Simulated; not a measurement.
# CaSe, PBE: a self-consistent calculation at fixed positions

Program: an electronic-structure code (development build), plane waves with its own PAW datasets. The cell is a known structure type with other elements put in, at an estimated volume. It was generated, and needn't be a real material.

## Input

Lengths are in Å, energies in eV and positions fractional. Keys for the starting density, mixing and convergence are left out.

```yaml
crystal:
  lattice:
    - [0.0, 2.86991, 2.86991]
    - [2.86991, 0.0, 2.86991]
    - [2.86991, 2.86991, 0.0]
  atoms:
    - { symbol: Ca, position: [0.0, 0.0, 0.0] }
    - { symbol: Se, position: [0.5, 0.5, 0.5] }
kpoints:
  mp_grid: { grid: [5, 5, 5], shift: [0.0, 0.0, 0.0] }
magnetization:
  spin_polarized: false
scf:
  occupations: { method: fermi_dirac }
  lower_state_search: "off"
hamiltonian:
  pseudopotentials: { kind: paw }
  xc: pbe
basis:
  ecutwfc: 420
```

## Result

- Free energy: -7289.8911 eV per cell, -3644.9455 eV per atom (its zero depends on the PAW datasets)
- Energy extrapolated to zero smearing: -7289.8911 eV per cell
- Valence electrons: 26
- k-points at the start of the run: 10
- Spin: not polarised

Electrons near each atom are the smooth valence density's integral over a sphere (radii in Å: Ca 1.40, Se 1.40). The spheres may overlap, only waves up to 11 Å⁻¹ are summed, and the values aren't ionic charges.

| Atom | Electrons |
|---|---|
| Ca 1 | 8.49 |
| Se 2 | 15.22 |

Long-wave Fourier components of the smooth valence density, as its integral over the cell times exp(-iG·r), in electrons:

| h k l | d, Å | Re | Im |
|---|---|---|---|
| 0 0 1 | 3.314 | -5.59 | 0.00 |
| 0 1 0 | 3.314 | -5.59 | 0.00 |
| 1 0 0 | 3.314 | -5.59 | 0.00 |
| 1 1 1 | 3.314 | -5.59 | 0.00 |
| 0 1 1 | 2.870 | 16.1 | 0.00 |
| 1 0 1 | 2.870 | 16.1 | 0.00 |
| 1 1 0 | 2.870 | 16.1 | 0.00 |
| 0 1 -1 | 2.029 | 11.5 | 0.00 |
| 1 0 -1 | 2.029 | 11.5 | 0.00 |
| 1 1 2 | 2.029 | 11.5 | 0.00 |
| 1 2 1 | 2.029 | 11.5 | 0.00 |
| 1 -1 0 | 2.029 | 11.5 | 0.00 |
| 2 1 1 | 2.029 | 11.5 | 0.00 |
| 0 1 2 | 1.731 | -3.80 | 0.00 |

This state isn't known to be the ground state.
